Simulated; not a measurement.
# AlPO4Pd3ScSi, a composed functional: a self-consistent calculation at fixed positions

Program: an electronic-structure code (development build), plane waves with its own PAW datasets. The cell is a stack of two films. It was generated, and needn't be a real material.

## Input

Lengths are in Å, energies in eV and positions fractional. Keys for the starting density, mixing and convergence are left out.

```yaml
crystal:
  lattice:
    - [4.149976, 0.001713, 0.054336]
    - [-0.089927, -4.432124, 0.152598]
    - [0.091335, -0.242357, 6.848142]
  atoms:
    - { symbol: Al, position: [0.591302, 0.549941, 0.155027] }
    - { symbol: P, position: [0.079007, 0.071266, 0.149915] }
    - { symbol: O, position: [0.901176, 0.763747, 0.061829] }
    - { symbol: O, position: [0.257163, 0.33685, 0.251106] }
    - { symbol: O, position: [0.403024, 0.867781, 0.236825] }
    - { symbol: O, position: [0.769087, 0.24285, 0.070581] }
    - { symbol: Pd, position: [0.389425, 0.500133, 0.489991] }
    - { symbol: Pd, position: [0.883319, 0.492822, 0.762806] }
    - { symbol: Pd, position: [0.900649, 0.006784, 0.478264] }
    - { symbol: Sc, position: [0.396679, 0.997418, 0.771883] }
    - { symbol: Si, position: [0.89405, 0.508105, 0.470831] }
kpoints:
  mp_grid: { grid: [4, 4, 3], shift: [0.0, 0.5, 0.0] }
magnetization:
  spin_polarized: false
scf:
  occupations: { method: fermi_dirac, width: 0.0114 }
  lower_state_search: "off"
hamiltonian:
  pseudopotentials: { kind: paw }
  xc: { exchange: r2scan, correlation: pbe }
basis:
  ecutwfc: 500
```

## Result

- Free energy: -27305.1768 eV per cell, -2482.2888 eV per atom (its zero depends on the PAW datasets)
- Energy extrapolated to zero smearing: -27305.1742 eV per cell
- Valence electrons: 101
- k-points at the start of the run: 24
- Spin: not polarised

Electrons near each atom are the smooth valence density's integral over a sphere (radii in Å: Al 1.40, P 1.39, O 0.95, Pd 1.40, Sc 1.40, Si 1.40). The spheres may overlap, only waves up to 11 Å⁻¹ are summed, and the values aren't ionic charges.

| Atom | Electrons |
|---|---|
| Al 1 | 5.35 |
| P 2 | 8.20 |
| O 3 | 5.96 |
| O 4 | 6.13 |
| O 5 | 5.91 |
| O 6 | 6.04 |
| Pd 7 | 18.25 |
| Pd 8 | 17.66 |
| Pd 9 | 17.82 |
| Sc 10 | 9.34 |
| Si 11 | 5.75 |

Long-wave Fourier components of the smooth valence density, as its integral over the cell times exp(-iG·r), in electrons:

| h k l | d, Å | Re | Im |
|---|---|---|---|
| 0 0 1 | 6.834 | -18.8 | 1.07 |
| 0 1 0 | 4.424 | -5.79 | -2.52 |
| 1 0 0 | 4.148 | 8.29 | 4.68 |
| 0 1 1 | 3.838 | 2.63 | -8.71 |
| 0 1 -1 | 3.600 | 4.20 | 9.16 |
| 1 0 1 | 3.591 | -5.72 | 10.9 |
| 1 0 -1 | 3.503 | 11.6 | 1.62 |
| 0 0 2 | 3.417 | 3.11 | -1.43 |
| 1 -1 0 | 3.060 | 3.45 | 2.94 |
| 1 1 0 | 2.993 | 3.59 | 1.15 |
| 1 -1 -1 | 2.822 | -32.0 | -1.80 |
| 1 1 1 | 2.812 | -5.12 | -23.5 |
| 0 1 2 | 2.801 | 3.73 | 0.41 |
| 1 -1 1 | 2.764 | -4.70 | -31.1 |

This state isn't known to be the ground state.
